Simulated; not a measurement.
# Pb4Fe2F2Cl2, a composed functional: a self-consistent calculation at fixed positions

Program: an electronic-structure code (development build), plane waves with its own PAW datasets. The cell is a known structure type with other elements put in, at an estimated volume. It was generated, and needn't be a real material.

## Input

Lengths are in Å, energies in eV and positions fractional. Keys for the starting density, mixing and convergence are left out.

```yaml
crystal:
  lattice:
    - [-5.749499, 0.0, 0.0]
    - [0.0, -5.754322, 0.0]
    - [0.0, 2.877161, 6.300525]
  atoms:
    - { symbol: Pb, position: [0.77954, 0.89651, 0.29302] }
    - { symbol: Pb, position: [0.22046, 0.39651, 0.29302] }
    - { symbol: Pb, position: [0.77954, 0.60349, 0.70698] }
    - { symbol: Pb, position: [0.22046, 0.10349, 0.70698] }
    - { symbol: Fe, position: [0.0, 0.25, 0.5] }
    - { symbol: Fe, position: [0.0, 0.75, 0.5] }
    - { symbol: F, position: [0.5, 0.25, 0.5] }
    - { symbol: F, position: [0.5, 0.75, 0.5] }
    - { symbol: Cl, position: [0.7773, 0.25, 0.0] }
    - { symbol: Cl, position: [0.2227, 0.75, 0.0] }
kpoints:
  mp_grid: { grid: [3, 4, 3], shift: [0.5, 0.5, 0.0] }
magnetization:
  spin_polarized: false
scf:
  occupations: { method: fermi_dirac, width: 0.0327 }
  lower_state_search: "off"
hamiltonian:
  pseudopotentials: { kind: paw }
  xc: { exchange: r2scan, correlation: pbe }
basis:
  ecutwfc: 500
```

## Result

- Free energy: -60426.7052 eV per cell, -6042.6705 eV per atom (its zero depends on the PAW datasets)
- Energy extrapolated to zero smearing: -60426.6940 eV per cell
- Valence electrons: 116
- k-points at the start of the run: 12
- Spin: not polarised

Electrons near each atom are the smooth valence density's integral over a sphere (radii in Å: Pb 1.40, Fe 1.40, F 0.96, Cl 1.28). The spheres may overlap, only waves up to 11 Å⁻¹ are summed, and the values aren't ionic charges.

| Atom | Electrons |
|---|---|
| Pb 1 | 12.15 |
| Pb 2 | 12.15 |
| Pb 3 | 12.15 |
| Pb 4 | 12.15 |
| Fe 5 | 16.44 |
| Fe 6 | 16.44 |
| F 7 | 6.71 |
| F 8 | 6.71 |
| Cl 9 | 6.18 |
| Cl 10 | 6.18 |

Long-wave Fourier components of the smooth valence density, as its integral over the cell times exp(-iG·r), in electrons:

| h k l | d, Å | Re | Im |
|---|---|---|---|
| 0 0 1 | 6.301 | -43.2 | 0.00 |
| 1 0 0 | 5.750 | 26.3 | 0.00 |
| 1 0 1 | 4.247 | -14.9 | 0.00 |
| 1 0 -1 | 4.247 | -14.9 | 0.00 |
| 1 1 0 | 3.871 | -12.7 | 0.00 |
| 1 1 -1 | 3.871 | -12.7 | 0.00 |
| 1 -1 0 | 3.871 | 12.7 | 0.00 |
| 1 -1 1 | 3.871 | 12.7 | 0.00 |
| 0 0 2 | 3.150 | 15.9 | 0.00 |
| 1 1 1 | 2.922 | 33.2 | 0.00 |
| 1 1 -2 | 2.922 | 33.1 | 0.00 |
| 1 -1 2 | 2.922 | -33.1 | 0.00 |
| 1 -1 -1 | 2.922 | -33.2 | 0.00 |
| 0 2 -1 | 2.877 | -2.06 | 0.00 |

This state isn't known to be the ground state.
